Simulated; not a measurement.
# NiSnF6, PBEsol +U: a self-consistent calculation at fixed positions

Program: an electronic-structure code (development build), plane waves with its own PAW datasets. The cell is a slab in vacuum. It was generated, and needn't be a real material.

## Input

Lengths are in Å, energies in eV and positions fractional. Keys for the starting density, mixing and convergence are left out.

```yaml
crystal:
  lattice:
    - [5.217274, 0.0, 0.0]
    - [-2.586286, 9.416017, 0.0]
    - [0.0, 0.0, 14.518433]
  atoms:
    - { symbol: Ni, position: [0.281326, 0.864447, 0.116561] }
    - { symbol: Sn, position: [0.926454, 0.13281, 0.043288] }
    - { symbol: F, position: [0.786291, 0.50057, 0.102596] }
    - { symbol: F, position: [0.975508, 0.994794, 0.13984] }
    - { symbol: F, position: [0.557394, 0.018436, 0.010711] }
    - { symbol: F, position: [0.751919, 0.235009, 0.13996] }
    - { symbol: F, position: [0.61761, 0.747102, 0.099238] }
    - { symbol: F, position: [0.285464, 0.242768, 0.076138] }
kpoints:
  mp_grid: { grid: [4, 2, 1], shift: [0.5, 0.5, 0.0] }
magnetization:
  spin_polarized: false
scf:
  occupations: { method: fermi_dirac, width: 0.0226 }
hamiltonian:
  pseudopotentials: { kind: paw }
  xc: pbesol
  hubbard:
    projectors: all-electron-ortho-atomic
    sites: [{ species: Ni, l: d, u_eff: 6.88 }]
basis:
  ecutwfc: 420
```

## Result

- Free energy: -16544.2204 eV per cell, -2068.0276 eV per atom (its zero depends on the PAW datasets)
- Energy extrapolated to zero smearing: -16544.1990 eV per cell
- Valence electrons: 74
- k-points at the start of the run: 4
- Spin: not polarised

Electrons near each atom are the smooth valence density's integral over a sphere (radii in Å: Ni 1.38, Sn 1.40, F 0.96). The spheres may overlap, only waves up to 11 Å⁻¹ are summed, and the values aren't ionic charges.

| Atom | Electrons |
|---|---|
| Ni 1 | 16.55 |
| Sn 2 | 12.40 |
| F 3 | 6.37 |
| F 4 | 6.65 |
| F 5 | 6.63 |
| F 6 | 6.59 |
| F 7 | 6.48 |
| F 8 | 6.60 |

Eigenvalues of the Hubbard occupation matrices (for one spin):

- Ni 1 3d: 0.32 1.00 1.00 1.00 1.00

Long-wave Fourier components of the smooth valence density, as the integral over the cell of the density times exp(-iG·r), in electrons:

| h k l | d, Å | Re | Im |
|---|---|---|---|
| 0 0 1 | 14.518 | 59.2 | -38.2 |
| 0 1 0 | 9.416 | 27.2 | -3.90 |
| 0 1 1 | 7.900 | 23.9 | -16.5 |
| 0 1 -1 | 7.900 | 20.7 | 7.01 |
| 0 0 2 | 7.259 | 24.2 | -55.8 |
| 0 1 2 | 5.749 | 13.3 | -23.3 |
| 0 1 -2 | 5.749 | 8.88 | 9.29 |
| 1 0 0 | 5.031 | 1.94 | 3.64 |
| 1 -1 0 | 5.025 | -7.65 | 2.34 |
| 0 0 3 | 4.840 | -10.2 | -46.6 |
| 1 0 1 | 4.754 | 1.14 | 0.67 |
| 1 0 -1 | 4.754 | 0.32 | 5.62 |
| 1 -1 1 | 4.748 | -8.44 | 7.81 |
| 1 -1 -1 | 4.748 | -2.60 | -0.21 |

This state isn't known to be the ground state. Spin polarisation was switched off, and a magnetic state may lie much lower.
